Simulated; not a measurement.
# Fe4Li4, PBE: a self-consistent calculation at fixed positions

Program: an electronic-structure code (development build), plane waves with its own PAW datasets. The cell is a known structure type with other elements put in, at an estimated volume. It was generated, and needn't be a real material.

## Input

Lengths are in Å, energies in eV and positions fractional. Keys for the starting density, mixing and convergence are left out.

```yaml
crystal:
  lattice:
    - [4.466571, 0.0, 0.0]
    - [0.0, 6.055714, 0.0]
    - [0.0, 0.0, 3.246612]
  atoms:
    - { symbol: Fe, position: [0.125, 0.18, 0.25] }
    - { symbol: Fe, position: [0.875, 0.82, 0.75] }
    - { symbol: Fe, position: [0.625, 0.32, 0.75] }
    - { symbol: Fe, position: [0.375, 0.68, 0.25] }
    - { symbol: Li, position: [0.61, 0.04, 0.25] }
    - { symbol: Li, position: [0.39, 0.96, 0.75] }
    - { symbol: Li, position: [0.11, 0.46, 0.75] }
    - { symbol: Li, position: [0.89, 0.54, 0.25] }
kpoints:
  mp_grid: { grid: [4, 3, 6], shift: [0.0, 0.0, 0.5] }
magnetization:
  spin_polarized: false
scf:
  occupations: { method: fermi_dirac }
  lower_state_search: "off"
hamiltonian:
  pseudopotentials: { kind: paw }
  xc: pbe
basis:
  ecutwfc: 420
```

## Result

- Free energy: -18731.7813 eV per cell, -2341.4727 eV per atom (its zero depends on the PAW datasets)
- Energy extrapolated to zero smearing: -18731.5235 eV per cell
- Valence electrons: 76
- k-points at the start of the run: 18
- Spin: not polarised

Electrons near each atom are the smooth valence density's integral over a sphere (radii in Å: Fe 1.40, Li 1.40). The spheres may overlap, only waves up to 11 Å⁻¹ are summed, and the values aren't ionic charges.

| Atom | Electrons |
|---|---|
| Fe 1 | 15.43 |
| Fe 2 | 15.43 |
| Fe 3 | 15.43 |
| Fe 4 | 15.43 |
| Li 5 | 3.75 |
| Li 6 | 3.75 |
| Li 7 | 3.75 |
| Li 8 | 3.75 |

Long-wave Fourier components of the smooth valence density, as its integral over the cell times exp(-iG·r), in electrons:

| h k l | d, Å | Re | Im |
|---|---|---|---|
| 1 1 0 | 3.595 | 8.75 | 0.00 |
| 1 -1 0 | 3.595 | 8.75 | 0.00 |
| 0 2 0 | 3.028 | -22.6 | 0.00 |
| 1 0 1 | 2.626 | -25.2 | 0.00 |
| 1 0 -1 | 2.626 | 25.2 | 0.00 |
| 1 2 0 | 2.506 | -20.0 | 0.00 |
| 1 -2 0 | 2.506 | 20.0 | 0.00 |
| 1 1 1 | 2.409 | -23.9 | 0.00 |
| 1 1 -1 | 2.409 | 23.9 | 0.00 |
| 1 -1 1 | 2.409 | 23.9 | 0.00 |
| 1 -1 -1 | 2.409 | -23.9 | 0.00 |
| 2 0 0 | 2.233 | 1.14 | 0.00 |
| 0 2 1 | 2.214 | -31.3 | 0.00 |
| 0 2 -1 | 2.214 | 31.3 | 0.00 |

This state isn't known to be the ground state.
